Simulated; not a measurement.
# Sr2FeO6Re, PBE +U: a self-consistent calculation at fixed positions

Program: an electronic-structure code (development build), plane waves with its own PAW datasets. The cell is a known structure type with other elements put in, at an estimated volume. It was generated, and needn't be a real material.

## Input

Lengths are in Å, energies in eV and positions fractional. Keys for the starting density, mixing and convergence are left out.

```yaml
crystal:
  lattice:
    - [0.0, 5.3723366, 0.0]
    - [5.3723366, 0.0, 0.0]
    - [2.6861688, 2.6861688, -4.16383314]
  atoms:
    - { symbol: Sr, position: [0.75, 0.25, 0.5] }
    - { symbol: Sr, position: [0.25, 0.75, 0.5] }
    - { symbol: Fe, position: [0.0, 0.0, 0.0], spin: 4.0 }
    - { symbol: O, position: [0.276, 0.276, 0.448] }
    - { symbol: O, position: [0.724, 0.724, 0.552] }
    - { symbol: Re, position: [0.5, 0.5, 0.0], spin: 2.0 }
    - { symbol: O, position: [0.213, 0.289, 0.0] }
    - { symbol: O, position: [0.289, 0.787, 0.0] }
    - { symbol: O, position: [0.787, 0.711, 0.0] }
    - { symbol: O, position: [0.711, 0.213, 0.0] }
kpoints:
  mp_grid: { grid: [4, 4, 4], shift: [0.0, 0.0, 0.0] }
magnetization:
  spin_polarized: true
  magnetic_field: -3.77
scf:
  occupations: { method: fermi_dirac, width: 0.013 }
hamiltonian:
  pseudopotentials: { kind: paw }
  xc: pbe
  hubbard:
    projectors: all-electron-ortho-atomic
    sites: [{ species: Fe, l: d, u: 5.28, j: 0.74 }]
basis:
  ecutwfc: 420
```

## Result

- Free energy: -25845.8346 eV per cell, -2584.5835 eV per atom (its zero depends on the PAW datasets)
- Energy extrapolated to zero smearing: -25845.8330 eV per cell
- Valence electrons: 87
- k-points at the start of the run: 36 (the crystal's symmetry wasn't imposed)
- Spin: collinear
- Total spin moment of the cell: about -3.0 μB

Electrons near each atom are the smooth valence density's integral over a sphere (radii in Å: Sr 1.40, Fe 1.40, O 0.95, Re 1.40). The spheres may overlap, only waves up to 11 Å⁻¹ are summed, and the values aren't ionic charges. The spin moments are the program's own, from other spheres that don't overlap.

| Atom | Electrons | Spin moment, μB |
|---|---|---|
| Sr 1 | 8.07 | 0.01 |
| Sr 2 | 8.07 | 0.01 |
| Fe 3 | 16.13 | -3.25 |
| O 4 | 5.78 | 0.00 |
| O 5 | 5.78 | 0.00 |
| Re 6 | 14.99 | 0.36 |
| O 7 | 5.80 | -0.02 |
| O 8 | 5.79 | -0.02 |
| O 9 | 5.80 | -0.02 |
| O 10 | 5.79 | -0.02 |

Eigenvalues of the Hubbard occupation matrices (spin up; spin down):

- Fe 3 3d: 0.07 0.08 0.09 0.18 0.92; 0.97 0.98 0.98 0.99 0.99

Long-wave Fourier components of the smooth valence density, as its integral over the cell times exp(-iG·r), in electrons:

| h k l | d, Å | Re | Im |
|---|---|---|---|
| 0 1 1 | 4.514 | 0.58 | 0.00 |
| 1 0 1 | 4.514 | 0.59 | 0.00 |
| 0 1 0 | 4.514 | 0.58 | 0.00 |
| 1 0 0 | 4.514 | 0.59 | 0.00 |
| 0 0 1 | 4.164 | 21.9 | 0.00 |
| 1 -1 0 | 3.799 | 19.6 | 0.00 |
| 1 1 1 | 3.799 | 19.6 | 0.00 |
| 1 1 2 | 2.806 | 17.7 | 0.00 |
| 1 -1 1 | 2.806 | 17.7 | 0.00 |
| 1 -1 -1 | 2.806 | 17.7 | 0.00 |
| 1 1 0 | 2.806 | 17.7 | 0.00 |
| 0 2 1 | 2.686 | 19.3 | 0.00 |
| 2 0 1 | 2.686 | 19.3 | 0.00 |
| 0 1 2 | 2.466 | 7.21 | 0.00 |

This state isn't known to be the ground state.
